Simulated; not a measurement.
# Sc3SnB, PBE: a self-consistent calculation at fixed positions

Program: an electronic-structure code (development build), plane waves with its own PAW datasets. The cell is a slab in vacuum. It was generated, and needn't be a real material.

## Input

Lengths are in Å, energies in eV and positions fractional. Keys for the starting density, mixing and convergence are left out.

```yaml
crystal:
  lattice:
    - [6.500906, 0.0, 0.0]
    - [-0.017625, 4.605991, 0.0]
    - [0.0, 0.0, 12.031902]
  atoms:
    - { symbol: Sc, position: [0.876472, 0.995504, 0.200205] }
    - { symbol: Sc, position: [0.63003, 0.50087, 0.068068] }
    - { symbol: Sc, position: [0.124629, 0.501987, 0.070444] }
    - { symbol: Sn, position: [0.386628, 0.991396, 0.202312] }
    - { symbol: B, position: [0.871898, 0.501775, 0.207167] }
kpoints:
  mp_grid: { grid: [3, 4, 1], shift: [0.0, 0.0, 0.0] }
magnetization:
  spin_polarized: false
scf:
  occupations: { method: fermi_dirac }
  lower_state_search: "off"
hamiltonian:
  pseudopotentials: { kind: paw }
  xc: pbe
basis:
  ecutwfc: 420
```

## Result

- Free energy: -12584.1692 eV per cell, -2516.8338 eV per atom (its zero depends on the PAW datasets)
- Energy extrapolated to zero smearing: -12584.0681 eV per cell
- Valence electrons: 50
- k-points at the start of the run: 7
- Spin: not polarised

Electrons near each atom are the smooth valence density's integral over a sphere (radii in Å: Sc 1.40, Sn 1.40, B 1.15). The spheres may overlap, only waves up to 11 Å⁻¹ are summed, and the values aren't ionic charges.

| Atom | Electrons |
|---|---|
| Sc 1 | 9.54 |
| Sc 2 | 9.47 |
| Sc 3 | 9.44 |
| Sn 4 | 12.15 |
| B 5 | 2.65 |

Long-wave Fourier components of the smooth valence density, as its integral over the cell times exp(-iG·r), in electrons:

| h k l | d, Å | Re | Im |
|---|---|---|---|
| 0 0 1 | 12.032 | 27.0 | -34.6 |
| 1 0 0 | 6.501 | -0.49 | 0.72 |
| 0 0 2 | 6.016 | -7.82 | -28.0 |
| 1 0 1 | 5.719 | 0.48 | 1.00 |
| 1 0 -1 | 5.719 | -0.38 | -0.05 |
| 0 1 0 | 4.606 | 0.28 | 1.00 |
| 1 0 2 | 4.415 | 1.05 | -0.01 |
| 1 0 -2 | 4.415 | 0.21 | 0.05 |
| 0 1 1 | 4.302 | -8.34 | -8.00 |
| 0 1 -1 | 4.302 | -10.0 | 8.77 |
| 0 0 3 | 4.011 | -12.0 | -3.03 |
| 1 -1 0 | 3.765 | -3.89 | -2.63 |
| 1 1 0 | 3.752 | -3.46 | -3.00 |
| 0 1 2 | 3.657 | -20.6 | 2.07 |

This state isn't known to be the ground state.
